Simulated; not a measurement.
# Nb2P2Ir2, HSE06: a self-consistent calculation at fixed positions

Program: an electronic-structure code (development build), plane waves with its own PAW datasets. The cell is a known structure type with other elements put in, at an estimated volume. It was generated, and needn't be a real material.

## Input

Lengths are in Å, energies in eV and positions fractional. Keys for the starting density, mixing and convergence are left out.

```yaml
crystal:
  lattice:
    - [0.0, 0.0, 4.49125797]
    - [3.22520892, 0.0, 0.0]
    - [1.61260446, 5.74333175, -2.24562899]
  atoms:
    - { symbol: Nb, position: [0.6188, 0.8812, 0.2376], spin: 1.0 }
    - { symbol: Nb, position: [0.3812, 0.1188, 0.7624], spin: 1.0 }
    - { symbol: P, position: [0.221, 0.5, 0.0] }
    - { symbol: P, position: [0.779, 0.5, 0.0] }
    - { symbol: Ir, position: [0.211, 0.789, 0.422], spin: 1.0 }
    - { symbol: Ir, position: [0.789, 0.211, 0.578], spin: 1.0 }
kpoints:
  mp_grid: { grid: [3, 4, 2], shift: [0, 0, 0] }
magnetization:
  spin_polarized: true
scf:
  occupations: { method: fermi_dirac }
hamiltonian:
  pseudopotentials: { kind: paw }
  xc: hse06
basis:
  ecutwfc: 420
```

## Result

The hybrid ran on the mesh above. Its free energy and density were then corrected to a 4×6×3 mesh, by adding the change that a PBE run showed between the two meshes.

- Free energy: -34494.1295 eV per cell, -5749.0216 eV per atom (its zero depends on the PAW datasets)
- Valence electrons: 70
- k-points at the start of the run: 14
- Spin: collinear, with every site's spin moment under 0.01 μB

Electrons near each atom are the smooth valence density's integral over a sphere (radii in Å: Nb 1.40, P 1.39, Ir 1.40). The spheres may overlap, only waves up to 11 Å⁻¹ are summed, and the values aren't ionic charges.

| Atom | Electrons |
|---|---|
| Nb 1 | 12.21 |
| Nb 2 | 12.21 |
| P 3 | 5.53 |
| P 4 | 5.53 |
| Ir 5 | 16.35 |
| Ir 6 | 16.35 |

Long-wave Fourier components of the smooth valence density, as its integral over the cell times exp(-iG·r), in electrons:

| h k l | d, Å | Re | Im |
|---|---|---|---|
| 0 0 1 | 5.743 | -16.4 | 0.00 |
| 1 0 -1 | 4.183 | -6.17 | 0.00 |
| 1 0 0 | 4.183 | -6.17 | 0.00 |
| 0 1 0 | 3.105 | 11.6 | 0.00 |
| 0 1 1 | 3.105 | 11.6 | 0.00 |
| 1 0 1 | 2.914 | -4.21 | 0.00 |
| 1 0 -2 | 2.914 | -4.22 | 0.00 |
| 0 0 2 | 2.872 | 1.17 | 0.00 |
| 1 -1 -1 | 2.620 | 5.24 | 0.00 |
| 1 1 0 | 2.620 | 5.25 | 0.00 |
| 0 1 2 | 2.467 | -19.2 | 0.00 |
| 0 1 -1 | 2.467 | -19.3 | 0.00 |
| 1 -1 0 | 2.384 | -14.5 | 0.00 |
| 1 1 1 | 2.384 | -14.5 | 0.00 |

This state isn't known to be the ground state.
